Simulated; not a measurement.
# Na2Sc2Se4, PBE: a self-consistent calculation at fixed positions

Program: an electronic-structure code (development build), plane waves with its own PAW datasets. The cell is strained, with displaced atoms. It was generated, and needn't be a real material.

## Input

Lengths are in Å, energies in eV and positions fractional. Keys for the starting density, mixing and convergence are left out.

```yaml
crystal:
  lattice:
    - [5.95426, 3.384004, 0.142321]
    - [-1.993531, 3.399208, 0.009168]
    - [2.102013, 1.214351, 7.106779]
  atoms:
    - { symbol: Na, position: [0.003584, 0.027237, 0.990195] }
    - { symbol: Na, position: [0.494063, 0.527244, 0.991909] }
    - { symbol: Sc, position: [0.004513, 0.492967, 0.504715] }
    - { symbol: Sc, position: [0.497063, 0.018378, 0.497257] }
    - { symbol: Se, position: [0.257455, 0.510552, 0.727436] }
    - { symbol: Se, position: [0.748255, 0.988925, 0.738125] }
    - { symbol: Se, position: [0.233945, 0.012136, 0.273276] }
    - { symbol: Se, position: [0.738419, 0.519453, 0.281807] }
kpoints:
  mp_grid: { grid: [3, 5, 3], shift: [0.0, 0.0, 0.5] }
magnetization:
  spin_polarized: false
scf:
  occupations: { method: cold, width: 0.253 }
  lower_state_search: "off"
hamiltonian:
  pseudopotentials: { kind: paw }
  xc: pbe
basis:
  ecutwfc: 420
```

## Result

- Free energy: -29133.2418 eV per cell, -3641.6552 eV per atom (its zero depends on the PAW datasets)
- Energy extrapolated to zero smearing: -29133.2418 eV per cell
- Valence electrons: 104
- k-points at the start of the run: 23
- Spin: not polarised

Electrons near each atom are the smooth valence density's integral over a sphere (radii in Å: Na 1.40, Sc 1.40, Se 1.40). The spheres may overlap, only waves up to 11 Å⁻¹ are summed, and the values aren't ionic charges.

| Atom | Electrons |
|---|---|
| Na 1 | 8.26 |
| Na 2 | 8.28 |
| Sc 3 | 9.37 |
| Sc 4 | 9.39 |
| Se 5 | 15.09 |
| Se 6 | 15.06 |
| Se 7 | 15.07 |
| Se 8 | 15.07 |

Long-wave Fourier components of the smooth valence density, as its integral over the cell times exp(-iG·r), in electrons:

| h k l | d, Å | Re | Im |
|---|---|---|---|
| 0 0 1 | 7.055 | -11.0 | 1.33 |
| 1 0 0 | 6.434 | -0.44 | -0.84 |
| 1 0 1 | 5.858 | -0.09 | -0.57 |
| 1 0 -1 | 4.105 | 0.27 | 0.76 |
| 0 1 0 | 3.940 | 0.01 | 1.09 |
| 1 0 2 | 3.668 | -2.53 | -1.05 |
| 0 0 2 | 3.527 | -18.0 | 4.43 |
| 0 1 1 | 3.447 | 0.37 | 0.45 |
| 0 1 -1 | 3.433 | 2.52 | 1.11 |
| 2 0 1 | 3.400 | 1.86 | 1.24 |
| 1 -1 0 | 3.382 | 4.91 | 2.45 |
| 1 1 0 | 3.339 | 0.22 | -1.80 |
| 1 -1 1 | 3.283 | -19.5 | 1.19 |
| 1 1 1 | 3.256 | -18.5 | 0.03 |

This state isn't known to be the ground state.
